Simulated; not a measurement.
# Be2K2F8Pb, a composed functional: a self-consistent calculation at fixed positions

Program: an electronic-structure code (development build), plane waves with its own PAW datasets. The cell is strained, with displaced atoms. It was generated, and needn't be a real material.

## Input

Lengths are in Å, energies in eV and positions fractional. Keys for the starting density, mixing and convergence are left out.

```yaml
crystal:
  lattice:
    - [5.436633, -0.088194, -0.04012]
    - [-2.794695, 4.633764, 0.132483]
    - [-2.794033, 1.736598, 6.915701]
  atoms:
    - { symbol: Be, position: [0.397334, 0.584835, 0.209818] }
    - { symbol: Be, position: [0.577764, 0.394966, 0.768026] }
    - { symbol: K, position: [0.192921, 0.79162, 0.606641] }
    - { symbol: K, position: [0.781324, 0.216083, 0.381973] }
    - { symbol: F, position: [0.32619, 0.665263, 0.991536] }
    - { symbol: F, position: [0.657296, 0.308296, 0.013557] }
    - { symbol: Pb, position: [0.01644, 0.997773, 0.000769] }
    - { symbol: F, position: [0.266113, 0.686355, 0.285399] }
    - { symbol: F, position: [0.281772, 0.259475, 0.287686] }
    - { symbol: F, position: [0.733022, 0.705879, 0.29456] }
    - { symbol: F, position: [0.720973, 0.271173, 0.702251] }
    - { symbol: F, position: [0.265593, 0.262053, 0.729775] }
    - { symbol: F, position: [0.707225, 0.763173, 0.70585] }
kpoints:
  mp_grid: { grid: [4, 4, 3], shift: [0.0, 0.5, 0.5] }
magnetization:
  spin_polarized: false
scf:
  occupations: { method: fermi_dirac, width: 0.0715 }
  lower_state_search: "off"
hamiltonian:
  pseudopotentials: { kind: paw }
  xc: { exchange: { slater: 0.24, pbe: 0.76 }, correlation: pbe }
basis:
  ecutwfc: 420
```

## Result

- Free energy: -21473.9212 eV per cell, -1651.8401 eV per atom (its zero depends on the PAW datasets)
- Energy extrapolated to zero smearing: -21473.9212 eV per cell
- Valence electrons: 92
- k-points at the start of the run: 24
- Spin: not polarised

Electrons near each atom are the smooth valence density's integral over a sphere (radii in Å: Be 1.31, K 1.40, F 0.96, Pb 1.40). The spheres may overlap, only waves up to 11 Å⁻¹ are summed, and the values aren't ionic charges.

| Atom | Electrons |
|---|---|
| Be 1 | 7.38 |
| Be 2 | 5.76 |
| K 3 | 7.86 |
| K 4 | 7.88 |
| F 5 | 6.76 |
| F 6 | 6.70 |
| Pb 7 | 11.67 |
| F 8 | 6.79 |
| F 9 | 6.80 |
| F 10 | 6.76 |
| F 11 | 6.75 |
| F 12 | 6.81 |
| F 13 | 6.73 |

Long-wave Fourier components of the smooth valence density, as its integral over the cell times exp(-iG·r), in electrons:

| h k l | d, Å | Re | Im |
|---|---|---|---|
| 0 0 1 | 6.852 | 4.49 | -0.73 |
| 1 -1 -1 | 4.658 | 2.98 | -0.33 |
| 1 0 0 | 4.510 | -0.59 | -1.33 |
| 0 1 0 | 4.429 | 0.54 | -1.14 |
| 0 1 1 | 4.263 | 6.46 | 2.75 |
| 1 -1 0 | 4.247 | 5.27 | -0.91 |
| 1 0 -1 | 4.186 | 5.55 | -2.68 |
| 1 -1 -2 | 3.550 | -4.66 | -4.09 |
| 1 0 1 | 3.453 | -2.58 | -2.97 |
| 0 0 2 | 3.426 | -10.4 | -0.04 |
| 0 1 -1 | 3.342 | -1.41 | -4.47 |
| 0 1 2 | 3.136 | 13.1 | -0.25 |
| 1 -1 1 | 3.052 | 10.2 | 0.35 |
| 1 0 -2 | 3.049 | 9.96 | -0.16 |

This state isn't known to be the ground state.
